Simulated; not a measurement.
# W10, a composed functional: a self-consistent calculation at fixed positions

Program: an electronic-structure code (development build), plane waves with its own PAW datasets. The cell matches entry 1526683 of the Crystallography Open Database, at 1.007 times its volume per atom.

## Input

Lengths are in Å, energies in eV and positions fractional. Keys for the starting density, mixing and convergence are left out.

```yaml
crystal:
  lattice:
    - [12.23279602, 0.0, 0.0]
    - [0.0, 12.23279602, 0.0]
    - [0.0, 0.0, 3.78259502]
  atoms:
    - { symbol: W, position: [0.079, 0.204, 0.496] }
    - { symbol: W, position: [0.204, 0.921, 0.504] }
    - { symbol: W, position: [0.921, 0.796, 0.496] }
    - { symbol: W, position: [0.796, 0.079, 0.504] }
    - { symbol: W, position: [0.579, 0.296, 0.504] }
    - { symbol: W, position: [0.704, 0.579, 0.496] }
    - { symbol: W, position: [0.421, 0.704, 0.504] }
    - { symbol: W, position: [0.296, 0.421, 0.496] }
    - { symbol: W, position: [0.0, 0.5, 0.499] }
    - { symbol: W, position: [0.5, 0.0, 0.501] }
kpoints:
  mp_grid: { grid: [2, 2, 5], shift: [0.0, 0.0, 0.5] }
magnetization:
  spin_polarized: false
scf:
  occupations: { method: fermi_dirac }
  lower_state_search: "off"
hamiltonian:
  pseudopotentials: { kind: paw }
  xc:
    exchange: { pbe: { weight: 1.0, kappa: 0.905, mu: 0.1407 } }
    correlation: lyp
basis:
  ecutwfc: 420
```

## Result

- Free energy: -102494.7963 eV per cell, -10249.4796 eV per atom (its zero depends on the PAW datasets)
- Energy extrapolated to zero smearing: -102493.9322 eV per cell
- Valence electrons: 140
- k-points at the start of the run: 9
- Spin: not polarised

Electrons near each atom are the smooth valence density's integral over a sphere (radii in Å: W 1.40). The spheres may overlap, only waves up to 11 Å⁻¹ are summed, and the values aren't ionic charges.

| Atom | Electrons |
|---|---|
| W 1 | 11.64 |
| W 2 | 11.64 |
| W 3 | 11.64 |
| W 4 | 11.64 |
| W 5 | 11.64 |
| W 6 | 11.64 |
| W 7 | 11.64 |
| W 8 | 11.64 |
| W 9 | 11.64 |
| W 10 | 11.64 |

Long-wave Fourier components of the smooth valence density, as its integral over the cell times exp(-iG·r), in electrons:

| h k l | d, Å | Re | Im |
|---|---|---|---|
| 1 1 0 | 8.650 | 0.04 | 0.00 |
| 1 -1 0 | 8.650 | 0.04 | 0.00 |
| 0 2 0 | 6.116 | 9.69 | 0.00 |
| 2 0 0 | 6.116 | 9.69 | 0.00 |
| 1 2 0 | 5.471 | 24.1 | 0.00 |
| 1 -2 0 | 5.471 | -24.1 | 0.00 |
| 2 1 0 | 5.471 | -24.1 | 0.00 |
| 2 -1 0 | 5.471 | 24.1 | 0.00 |
| 2 2 0 | 4.325 | -16.4 | 0.00 |
| 2 -2 0 | 4.325 | -16.4 | 0.00 |
| 1 3 0 | 3.868 | -41.5 | 0.00 |
| 1 -3 0 | 3.868 | -41.5 | 0.00 |
| 3 1 0 | 3.868 | -41.5 | 0.00 |
| 3 -1 0 | 3.868 | -41.5 | 0.00 |

This state isn't known to be the ground state.
